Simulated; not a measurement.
# Cs2GdZn2Se6, PBE: a self-consistent calculation at fixed positions

Program: an electronic-structure code (development build), plane waves with its own PAW datasets. The cell is a crystal's, with a point defect. It was generated, and needn't be a real material.

## Input

Lengths are in Å, energies in eV and positions fractional. Keys for the starting density, mixing and convergence are left out.

```yaml
crystal:
  lattice:
    - [4.126014, -0.025923, 0.0541]
    - [2.112028, -7.690549, 0.079067]
    - [-0.142879, 0.072649, -11.209452]
  atoms:
    - { symbol: Cs, position: [0.748247, 0.521423, 0.747074] }
    - { symbol: Cs, position: [0.25802, 0.486721, 0.250897] }
    - { symbol: Gd, position: [0.004669, 0.995246, 0.501651] }
    - { symbol: Zn, position: [0.45471, 0.082978, 0.750847] }
    - { symbol: Zn, position: [0.545299, 0.914397, 0.247975] }
    - { symbol: Se, position: [0.375951, 0.243217, 0.940451] }
    - { symbol: Se, position: [0.643387, 0.761295, 0.441063] }
    - { symbol: Se, position: [0.613766, 0.765498, 0.061257] }
    - { symbol: Se, position: [0.393324, 0.23596, 0.559923] }
    - { symbol: Se, position: [0.054158, 0.889809, 0.748991] }
    - { symbol: Se, position: [0.940632, 0.115461, 0.255263] }
kpoints:
  mp_grid: { grid: [5, 3, 2], shift: [0.5, 0.0, 0.5] }
magnetization:
  spin_polarized: false
scf:
  occupations: { method: fermi_dirac }
  lower_state_search: "off"
hamiltonian:
  pseudopotentials: { kind: paw }
  xc: pbe
basis:
  ecutwfc: 420
```

## Result

- Free energy: -60128.3821 eV per cell, -5466.2166 eV per atom (its zero depends on the PAW datasets)
- Energy extrapolated to zero smearing: -60127.8870 eV per cell
- Valence electrons: 156
- k-points at the start of the run: 15
- Spin: not polarised

Electrons near each atom are the smooth valence density's integral over a sphere (radii in Å: Cs 1.40, Gd 1.40, Zn 1.40, Se 1.40). The spheres may overlap, only waves up to 11 Å⁻¹ are summed, and the values aren't ionic charges.

| Atom | Electrons |
|---|---|
| Cs 1 | 6.69 |
| Cs 2 | 6.69 |
| Gd 3 | 15.82 |
| Zn 4 | 11.31 |
| Zn 5 | 11.31 |
| Se 6 | 14.74 |
| Se 7 | 15.08 |
| Se 8 | 14.77 |
| Se 9 | 15.06 |
| Se 10 | 14.99 |
| Se 11 | 14.96 |

Long-wave Fourier components of the smooth valence density, as its integral over the cell times exp(-iG·r), in electrons:

| h k l | d, Å | Re | Im |
|---|---|---|---|
| 0 0 1 | 11.206 | -17.7 | 0.12 |
| 0 1 0 | 7.677 | 48.1 | 0.59 |
| 0 1 -1 | 6.372 | -27.7 | -0.73 |
| 0 1 1 | 6.295 | -3.89 | 0.07 |
| 0 0 2 | 5.603 | -5.64 | -0.22 |
| 0 1 -2 | 4.554 | -11.4 | 0.64 |
| 0 1 2 | 4.498 | -9.19 | -0.23 |
| 1 1 0 | 3.996 | -20.3 | 1.87 |
| 1 0 0 | 3.971 | -18.4 | 1.50 |
| 0 2 0 | 3.838 | -15.1 | 1.25 |
| 1 1 -1 | 3.798 | 4.34 | -2.11 |
| 1 0 -1 | 3.769 | -31.4 | -2.24 |
| 0 0 3 | 3.735 | -11.4 | 0.24 |
| 1 1 1 | 3.731 | -28.7 | -1.41 |

This state isn't known to be the ground state.
